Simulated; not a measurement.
# Ni4La4Se8, PBE: a self-consistent calculation at fixed positions

Program: an electronic-structure code (development build), plane waves with its own PAW datasets. The cell is a known structure type with other elements put in, then strained and with its atoms displaced. It was generated, and needn't be a real material.

## Input

Lengths are in Å, energies in eV and positions fractional. Keys for the starting density, mixing and convergence are left out.

```yaml
crystal:
  lattice:
    - [6.864638, -0.030169, -0.118101]
    - [-0.033596, 7.904474, 0.264634]
    - [-1.034476, 0.254859, 7.086776]
  atoms:
    - { symbol: Ni, position: [0.065687, 0.650393, 0.05528] }
    - { symbol: Ni, position: [0.906713, 0.154506, 0.447243] }
    - { symbol: Ni, position: [0.936689, 0.334563, 0.972138] }
    - { symbol: Ni, position: [0.055941, 0.831329, 0.581554] }
    - { symbol: La, position: [0.322483, 0.069459, 0.180535] }
    - { symbol: La, position: [0.693564, 0.526077, 0.316514] }
    - { symbol: La, position: [0.697455, 0.942134, 0.809706] }
    - { symbol: La, position: [0.292839, 0.455153, 0.711912] }
    - { symbol: Se, position: [0.106195, 0.392847, 0.270905] }
    - { symbol: Se, position: [0.906053, 0.866717, 0.228546] }
    - { symbol: Se, position: [0.90675, 0.611243, 0.711089] }
    - { symbol: Se, position: [0.106449, 0.095167, 0.811219] }
    - { symbol: Se, position: [0.570186, 0.254895, 0.021759] }
    - { symbol: Se, position: [0.41546, 0.760631, 0.49699] }
    - { symbol: Se, position: [0.401986, 0.724179, 0.990706] }
    - { symbol: Se, position: [0.572356, 0.210233, 0.506957] }
kpoints:
  mp_grid: { grid: [3, 3, 3], shift: [0.0, 0.5, 0.5] }
magnetization:
  spin_polarized: false
scf:
  occupations: { method: fermi_dirac }
  lower_state_search: "off"
hamiltonian:
  pseudopotentials: { kind: paw }
  xc: pbe
basis:
  ecutwfc: 420
```

## Result

- Free energy: -92129.3783 eV per cell, -5758.0861 eV per atom (its zero depends on the PAW datasets)
- Energy extrapolated to zero smearing: -92129.0786 eV per cell
- Valence electrons: 244
- k-points at the start of the run: 14
- Spin: not polarised

Electrons near each atom are the smooth valence density's integral over a sphere (radii in Å: Ni 1.38, La 1.40, Se 1.40). The spheres may overlap, only waves up to 11 Å⁻¹ are summed, and the values aren't ionic charges.

| Atom | Electrons |
|---|---|
| Ni 1 | 17.44 |
| Ni 2 | 17.22 |
| Ni 3 | 17.38 |
| Ni 4 | 17.45 |
| La 5 | 8.30 |
| La 6 | 8.19 |
| La 7 | 8.17 |
| La 8 | 8.18 |
| Se 9 | 15.12 |
| Se 10 | 15.02 |
| Se 11 | 15.21 |
| Se 12 | 15.07 |
| Se 13 | 15.21 |
| Se 14 | 15.06 |
| Se 15 | 15.09 |
| Se 16 | 15.17 |

Long-wave Fourier components of the smooth valence density, as its integral over the cell times exp(-iG·r), in electrons:

| h k l | d, Å | Re | Im |
|---|---|---|---|
| 0 1 0 | 7.890 | -0.54 | 1.53 |
| 0 0 1 | 7.056 | 5.01 | -1.37 |
| 1 0 0 | 6.776 | 45.3 | -1.65 |
| 0 1 1 | 5.449 | -28.3 | 0.18 |
| 1 0 -1 | 5.336 | 0.34 | -10.8 |
| 1 1 0 | 5.145 | 16.2 | 11.0 |
| 1 -1 0 | 5.135 | -24.8 | -1.95 |
| 0 1 -1 | 5.089 | -11.9 | -9.26 |
| 1 0 1 | 4.535 | 7.41 | -7.23 |
| 1 -1 -1 | 4.527 | -22.9 | -2.71 |
| 1 1 -1 | 4.320 | -25.1 | -8.50 |
| 1 1 1 | 4.012 | -13.6 | -1.94 |
| 0 2 0 | 3.945 | -47.2 | -8.78 |
| 1 -1 1 | 3.857 | -7.51 | 3.62 |

This state isn't known to be the ground state.
